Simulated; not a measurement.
# Si2Fe2Ho, a composed functional: a self-consistent calculation at fixed positions

Program: an electronic-structure code (development build), plane waves with its own PAW datasets. The cell is a known structure type with other elements put in, then strained and with its atoms displaced. It was generated, and needn't be a real material.

## Input

Lengths are in Å, energies in eV and positions fractional. Keys for the starting density, mixing and convergence are left out.

```yaml
crystal:
  lattice:
    - [0.025343, 3.748276, -0.031853]
    - [3.775503, 0.025343, 0.009583]
    - [1.88762, 1.929369, -5.097476]
  atoms:
    - { symbol: Si, position: [0.394999, 0.374772, 0.248542] }
    - { symbol: Si, position: [0.605553, 0.611842, 0.753997] }
    - { symbol: Fe, position: [0.740178, 0.245409, 0.505032] }
    - { symbol: Fe, position: [0.241892, 0.772712, 0.482508] }
    - { symbol: Ho, position: [0.974583, 0.990147, 0.013594] }
kpoints:
  mp_grid: { grid: [5, 5, 4], shift: [0.5, 0.5, 0.0] }
magnetization:
  spin_polarized: false
scf:
  occupations: { method: fermi_dirac }
  lower_state_search: standard
hamiltonian:
  pseudopotentials: { kind: paw }
  xc: { exchange: r2scan, correlation: pbesol }
basis:
  ecutwfc: 500
```

## Result

- Free energy: -21603.1487 eV per cell, -4320.6297 eV per atom (its zero depends on the PAW datasets)
- Energy extrapolated to zero smearing: -21602.9028 eV per cell
- Valence electrons: 61
- k-points at the start of the run: 51
- Spin: not polarised

Electrons near each atom are the smooth valence density's integral over a sphere (radii in Å: Si 1.40, Fe 1.40, Ho 1.40). The spheres may overlap, only waves up to 11 Å⁻¹ are summed, and the values aren't ionic charges.

| Atom | Electrons |
|---|---|
| Si 1 | 4.14 |
| Si 2 | 3.96 |
| Fe 3 | 16.29 |
| Fe 4 | 16.29 |
| Ho 5 | 19.02 |

Long-wave Fourier components of the smooth valence density, as its integral over the cell times exp(-iG·r), in electrons:

| h k l | d, Å | Re | Im |
|---|---|---|---|
| 0 0 1 | 5.086 | -10.7 | -2.62 |
| 0 1 0 | 3.545 | 14.7 | 0.70 |
| 1 0 1 | 3.536 | 11.3 | 1.00 |
| 0 1 1 | 3.533 | 12.4 | -0.42 |
| 1 0 0 | 3.497 | 12.0 | 2.38 |
| 1 1 1 | 2.678 | -7.57 | 0.91 |
| 1 -1 0 | 2.642 | -7.34 | -1.29 |
| 0 0 2 | 2.543 | 30.7 | -0.40 |
| 1 0 2 | 2.536 | 15.6 | 0.23 |
| 0 1 -1 | 2.529 | 9.35 | 2.10 |
| 0 1 2 | 2.516 | 11.4 | -1.27 |
| 1 0 -1 | 2.493 | 13.6 | 2.86 |
| 1 1 2 | 2.378 | 30.5 | 2.09 |
| 1 1 0 | 2.361 | 30.3 | 2.42 |

This state isn't known to be the ground state.
